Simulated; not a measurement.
# Be4K2N4, a composed functional: a self-consistent calculation at fixed positions

Program: an electronic-structure code (development build), plane waves with its own PAW datasets. The cell is a known structure type with other elements put in, at an estimated volume. It was generated, and needn't be a real material.

## Input

Lengths are in Å, energies in eV and positions fractional. Keys for the starting density, mixing and convergence are left out.

```yaml
crystal:
  lattice:
    - [-2.880033, 2.880033, 3.868817]
    - [2.880033, -2.880033, 3.868817]
    - [2.880033, 2.880033, -3.868817]
  atoms:
    - { symbol: Be, position: [0.872, 0.372, 0.244] }
    - { symbol: Be, position: [0.372, 0.128, 0.5] }
    - { symbol: Be, position: [0.128, 0.628, 0.756] }
    - { symbol: Be, position: [0.628, 0.872, 0.5] }
    - { symbol: K, position: [0.25, 0.25, 0.0] }
    - { symbol: K, position: [0.75, 0.75, 0.0] }
    - { symbol: "N", position: [0.333, 0.833, 0.166] }
    - { symbol: "N", position: [0.833, 0.667, 0.5] }
    - { symbol: "N", position: [0.667, 0.167, 0.834] }
    - { symbol: "N", position: [0.167, 0.333, 0.5] }
kpoints:
  mp_grid: { grid: [4, 4, 5], shift: [0.0, 0.0, 0.0] }
magnetization:
  spin_polarized: false
scf:
  occupations: { method: fermi_dirac }
  lower_state_search: "off"
hamiltonian:
  pseudopotentials: { kind: paw }
  xc:
    exchange: { pbe: { weight: 1.0, kappa: 0.83, mu: 0.2184 } }
    correlation: pbe
basis:
  ecutwfc: 420
```

## Result

- Free energy: -4986.2961 eV per cell, -498.6296 eV per atom (its zero depends on the PAW datasets)
- Energy extrapolated to zero smearing: -4986.1500 eV per cell
- Valence electrons: 46
- k-points at the start of the run: 27
- Spin: not polarised

Electrons near each atom are the smooth valence density's integral over a sphere (radii in Å: Be 1.31, K 1.40, N 1.02). The spheres may overlap, only waves up to 11 Å⁻¹ are summed, and the values aren't ionic charges.

| Atom | Electrons |
|---|---|
| Be 1 | 3.28 |
| Be 2 | 3.28 |
| Be 3 | 3.28 |
| Be 4 | 3.28 |
| K 5 | 7.95 |
| K 6 | 7.95 |
| N 7 | 4.89 |
| N 8 | 4.89 |
| N 9 | 4.89 |
| N 10 | 4.89 |

Long-wave Fourier components of the smooth valence density, as its integral over the cell times exp(-iG·r), in electrons:

| h k l | d, Å | Re | Im |
|---|---|---|---|
| 0 0 1 | 4.073 | 6.74 | 0.00 |
| 1 -1 0 | 4.073 | 6.74 | 0.00 |
| 1 1 -1 | 3.869 | 7.97 | 0.00 |
| 1 -1 1 | 2.880 | 2.95 | 0.00 |
| 1 -1 -1 | 2.880 | 2.95 | 0.00 |
| 0 2 -1 | 2.805 | -13.6 | 0.00 |
| 1 1 0 | 2.805 | -13.6 | 0.00 |
| 1 1 -2 | 2.805 | -13.6 | 0.00 |
| 2 0 -1 | 2.805 | -13.6 | 0.00 |
| 0 1 1 | 2.444 | 7.69 | 0.00 |
| 0 1 -2 | 2.444 | -7.69 | 0.00 |
| 1 0 1 | 2.444 | -7.69 | 0.00 |
| 1 0 -2 | 2.444 | 7.69 | 0.00 |
| 1 -2 0 | 2.444 | -7.69 | 0.00 |

This state isn't known to be the ground state.
